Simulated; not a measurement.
# SnH6K2O6, r2SCAN: a self-consistent calculation at fixed positions

Program: an electronic-structure code (development build), plane waves with its own PAW datasets. The cell is disordered. It was generated, and needn't be a real material.

## Input

Lengths are in Å, energies in eV and positions fractional. Keys for the starting density, mixing and convergence are left out.

```yaml
crystal:
  lattice:
    - [6.0656, -0.087942, 0.356547]
    - [-0.327144, 5.758199, 0.429365]
    - [-0.034892, -0.125642, 4.661933]
  atoms:
    - { symbol: Sn, position: [0.652718, 0.817891, 0.779384] }
    - { symbol: H, position: [0.273853, 0.458627, 0.256379] }
    - { symbol: H, position: [0.747089, 0.936603, 0.363874] }
    - { symbol: H, position: [0.982701, 0.150924, 0.486755] }
    - { symbol: H, position: [0.700998, 0.139686, 0.947041] }
    - { symbol: H, position: [0.268359, 0.046737, 0.938706] }
    - { symbol: H, position: [0.227954, 0.854863, 0.147027] }
    - { symbol: K, position: [0.618176, 0.327341, 0.473845] }
    - { symbol: K, position: [0.143892, 0.647252, 0.700165] }
    - { symbol: O, position: [0.184703, 0.142148, 0.244606] }
    - { symbol: O, position: [0.027194, 0.393677, 0.201756] }
    - { symbol: O, position: [0.459614, 0.989646, 0.135977] }
    - { symbol: O, position: [0.432414, 0.677761, 0.174787] }
    - { symbol: O, position: [0.37436, 0.304301, 0.98702] }
    - { symbol: O, position: [0.94713, 0.916325, 0.098] }
kpoints:
  mp_grid: { grid: [3, 3, 4], shift: [0.5, 0.5, 0.0] }
magnetization:
  spin_polarized: false
scf:
  occupations: { method: fermi_dirac }
  lower_state_search: "off"
hamiltonian:
  pseudopotentials: { kind: paw }
  xc: r2scan
basis:
  ecutwfc: 500
```

## Result

- Free energy: -12605.9758 eV per cell, -840.3984 eV per atom (its zero depends on the PAW datasets)
- Energy extrapolated to zero smearing: -12605.9363 eV per cell
- Valence electrons: 74
- k-points at the start of the run: 19
- Spin: not polarised

Electrons near each atom are the smooth valence density's integral over a sphere (radii in Å: Sn 1.40, H 0.66, K 1.40, O 0.95). The spheres may overlap, only waves up to 11 Å⁻¹ are summed, and the values aren't ionic charges.

| Atom | Electrons |
|---|---|
| Sn 1 | 12.15 |
| H 2 | 0.47 |
| H 3 | 0.49 |
| H 4 | 0.48 |
| H 5 | 0.55 |
| H 6 | 0.47 |
| H 7 | 0.46 |
| K 8 | 7.93 |
| K 9 | 7.90 |
| O 10 | 5.38 |
| O 11 | 5.40 |
| O 12 | 5.47 |
| O 13 | 5.51 |
| O 14 | 5.44 |
| O 15 | 5.40 |

Long-wave Fourier components of the smooth valence density, as its integral over the cell times exp(-iG·r), in electrons:

| h k l | d, Å | Re | Im |
|---|---|---|---|
| 1 0 0 | 6.054 | -8.49 | -3.55 |
| 0 1 0 | 5.763 | 4.30 | 4.21 |
| 0 0 1 | 4.651 | 11.1 | -7.28 |
| 1 -1 0 | 4.326 | 3.35 | 7.22 |
| 1 1 0 | 4.037 | -7.80 | 3.78 |
| 1 0 1 | 3.790 | -11.8 | -9.59 |
| 0 1 1 | 3.714 | -5.80 | 1.31 |
| 1 0 -1 | 3.594 | 7.79 | -2.87 |
| 0 1 -1 | 3.532 | 20.9 | 6.16 |
| 1 -1 1 | 3.169 | 4.52 | 3.64 |
| 1 -1 -1 | 3.167 | 8.75 | 5.97 |
| 1 1 1 | 3.165 | -18.8 | -3.40 |
| 2 0 0 | 3.027 | 5.96 | -9.93 |
| 1 1 -1 | 2.945 | 1.83 | 3.95 |

This state isn't known to be the ground state.
